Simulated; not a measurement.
# O8Si2Na4, a composed functional: a self-consistent calculation at fixed positions

Program: an electronic-structure code (development build), plane waves with its own PAW datasets. The cell is a known structure type with other elements put in, then strained and with its atoms displaced. It was generated, and needn't be a real material.

## Input

Lengths are in Å, energies in eV and positions fractional. Keys for the starting density, mixing and convergence are left out.

```yaml
crystal:
  lattice:
    - [-0.019853, 4.584369, 4.503746]
    - [4.524831, -0.022864, 4.506757]
    - [4.496847, 4.559396, 0.00512]
  atoms:
    - { symbol: O, position: [0.260477, 0.261214, 0.265706] }
    - { symbol: O, position: [0.294252, 0.737553, 0.733596] }
    - { symbol: O, position: [0.261031, 0.255935, 0.717851] }
    - { symbol: O, position: [0.730414, 0.289608, 0.740372] }
    - { symbol: O, position: [0.708444, 0.260496, 0.264577] }
    - { symbol: O, position: [0.738146, 0.739727, 0.733731] }
    - { symbol: O, position: [0.264665, 0.716068, 0.261544] }
    - { symbol: O, position: [0.739013, 0.738277, 0.285431] }
    - { symbol: Si, position: [0.376328, 0.371802, 0.372012] }
    - { symbol: Si, position: [0.628955, 0.622754, 0.622685] }
    - { symbol: Na, position: [0.99634, 0.999017, 0.004789] }
    - { symbol: Na, position: [0.498479, 0.00795, 0.995914] }
    - { symbol: Na, position: [0.997982, 0.001284, 0.50108] }
    - { symbol: Na, position: [0.998904, 0.50279, 0.000587] }
kpoints:
  mp_grid: { grid: [4, 4, 4], shift: [0.5, 0.0, 0.0] }
magnetization:
  spin_polarized: false
scf:
  occupations: { method: fermi_dirac }
  lower_state_search: "off"
hamiltonian:
  pseudopotentials: { kind: paw }
  xc: { exchange: pbe, correlation: lyp }
basis:
  ecutwfc: 420
```

## Result

- Free energy: -11771.5800 eV per cell, -840.8271 eV per atom (its zero depends on the PAW datasets)
- Energy extrapolated to zero smearing: -11771.2490 eV per cell
- Valence electrons: 92
- k-points at the start of the run: 32
- Spin: not polarised

Electrons near each atom are the smooth valence density's integral over a sphere (radii in Å: O 0.95, Si 1.40, Na 1.40). The spheres may overlap, only waves up to 11 Å⁻¹ are summed, and the values aren't ionic charges.

| Atom | Electrons |
|---|---|
| O 1 | 5.60 |
| O 2 | 5.57 |
| O 3 | 5.55 |
| O 4 | 5.58 |
| O 5 | 5.59 |
| O 6 | 5.57 |
| O 7 | 5.54 |
| O 8 | 5.58 |
| Si 9 | 5.08 |
| Si 10 | 5.26 |
| Na 11 | 8.42 |
| Na 12 | 8.43 |
| Na 13 | 8.41 |
| Na 14 | 8.40 |

Long-wave Fourier components of the smooth valence density, as its integral over the cell times exp(-iG·r), in electrons:

| h k l | d, Å | Re | Im |
|---|---|---|---|
| 0 1 0 | 5.257 | 7.73 | -0.31 |
| 1 0 0 | 5.253 | 6.75 | 0.33 |
| 1 1 1 | 5.223 | -7.06 | 0.33 |
| 0 0 1 | 5.215 | 7.17 | -0.06 |
| 1 0 1 | 4.583 | 0.01 | -0.66 |
| 0 1 1 | 4.521 | -0.01 | -0.38 |
| 1 1 0 | 4.503 | -0.16 | 0.38 |
| 1 -1 0 | 3.236 | 3.10 | -0.68 |
| 2 1 1 | 3.213 | -3.01 | -0.02 |
| 0 1 -1 | 3.211 | 2.70 | -0.35 |
| 1 1 2 | 3.202 | -2.88 | -0.24 |
| 1 2 1 | 3.193 | -2.72 | -0.32 |
| 1 0 -1 | 3.187 | 2.90 | 0.59 |
| 1 -1 1 | 2.764 | -15.1 | -0.72 |

This state isn't known to be the ground state.
